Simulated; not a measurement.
# Ca4C2O6, r2SCAN: a self-consistent calculation at fixed positions

Program: an electronic-structure code (development build), plane waves with its own PAW datasets. The cell is a known structure type with other elements put in, then strained and with its atoms displaced. It was generated, and needn't be a real material.

## Input

Lengths are in Å, energies in eV and positions fractional. Keys for the starting density, mixing and convergence are left out.

```yaml
crystal:
  lattice:
    - [5.130583, 0.11964, -0.008402]
    - [-2.46168, 4.247442, -0.030767]
    - [-0.020322, -0.097658, 12.064486]
  atoms:
    - { symbol: Ca, position: [0.327341, 0.662856, 0.306207] }
    - { symbol: Ca, position: [0.66604, 0.332195, 0.803123] }
    - { symbol: Ca, position: [0.328131, 0.671907, 0.997597] }
    - { symbol: Ca, position: [0.674707, 0.341611, 0.498127] }
    - { symbol: C, position: [0.005614, 0.99376, 0.421712] }
    - { symbol: C, position: [0.99806, 0.004127, 0.926089] }
    - { symbol: O, position: [0.144624, 0.855425, 0.426055] }
    - { symbol: O, position: [0.277135, 0.138503, 0.927511] }
    - { symbol: O, position: [0.133938, 0.278933, 0.424708] }
    - { symbol: O, position: [0.851755, 0.142273, 0.918627] }
    - { symbol: O, position: [0.726735, 0.860359, 0.423772] }
    - { symbol: O, position: [0.870293, 0.727959, 0.921589] }
kpoints:
  mp_grid: { grid: [4, 4, 2], shift: [0.5, 0.5, 0.5] }
magnetization:
  spin_polarized: false
scf:
  occupations: { method: methfessel_paxton, width: 0.2239 }
  lower_state_search: "off"
hamiltonian:
  pseudopotentials: { kind: paw }
  xc: r2scan
basis:
  ecutwfc: 500
```

## Result

- Free energy: -11206.4657 eV per cell, -933.8721 eV per atom (its zero depends on the PAW datasets)
- Energy extrapolated to zero smearing: -11206.4694 eV per cell
- Valence electrons: 84
- k-points at the start of the run: 16
- Spin: not polarised

Electrons near each atom are the smooth valence density's integral over a sphere (radii in Å: Ca 1.40, C 1.06, O 0.95). The spheres may overlap, only waves up to 11 Å⁻¹ are summed, and the values aren't ionic charges.

| Atom | Electrons |
|---|---|
| Ca 1 | 8.53 |
| Ca 2 | 8.52 |
| Ca 3 | 8.29 |
| Ca 4 | 8.29 |
| C 5 | 6.74 |
| C 6 | 6.76 |
| O 7 | 6.17 |
| O 8 | 6.06 |
| O 9 | 6.12 |
| O 10 | 6.11 |
| O 11 | 6.07 |
| O 12 | 6.19 |

Long-wave Fourier components of the smooth valence density, as its integral over the cell times exp(-iG·r), in electrons:

| h k l | d, Å | Re | Im |
|---|---|---|---|
| 0 0 1 | 12.063 | -0.25 | 0.22 |
| 0 0 2 | 6.032 | 26.6 | 43.4 |
| 1 0 0 | 4.499 | 3.76 | -0.15 |
| 1 -1 0 | 4.315 | 1.49 | -0.45 |
| 0 1 0 | 4.303 | 2.56 | 0.32 |
| 1 0 -1 | 4.230 | 13.9 | -2.97 |
| 1 0 1 | 4.200 | -14.5 | -3.28 |
| 0 1 -1 | 4.074 | -12.7 | 2.08 |
| 1 -1 1 | 4.071 | 13.1 | 2.30 |
| 1 -1 -1 | 4.056 | -13.7 | 2.59 |
| 0 1 1 | 4.033 | 14.5 | 2.59 |
| 0 0 3 | 4.021 | -0.26 | -0.23 |
| 1 0 -2 | 3.625 | 8.00 | -9.68 |
| 1 0 2 | 3.588 | 7.74 | 8.38 |

This state isn't known to be the ground state.
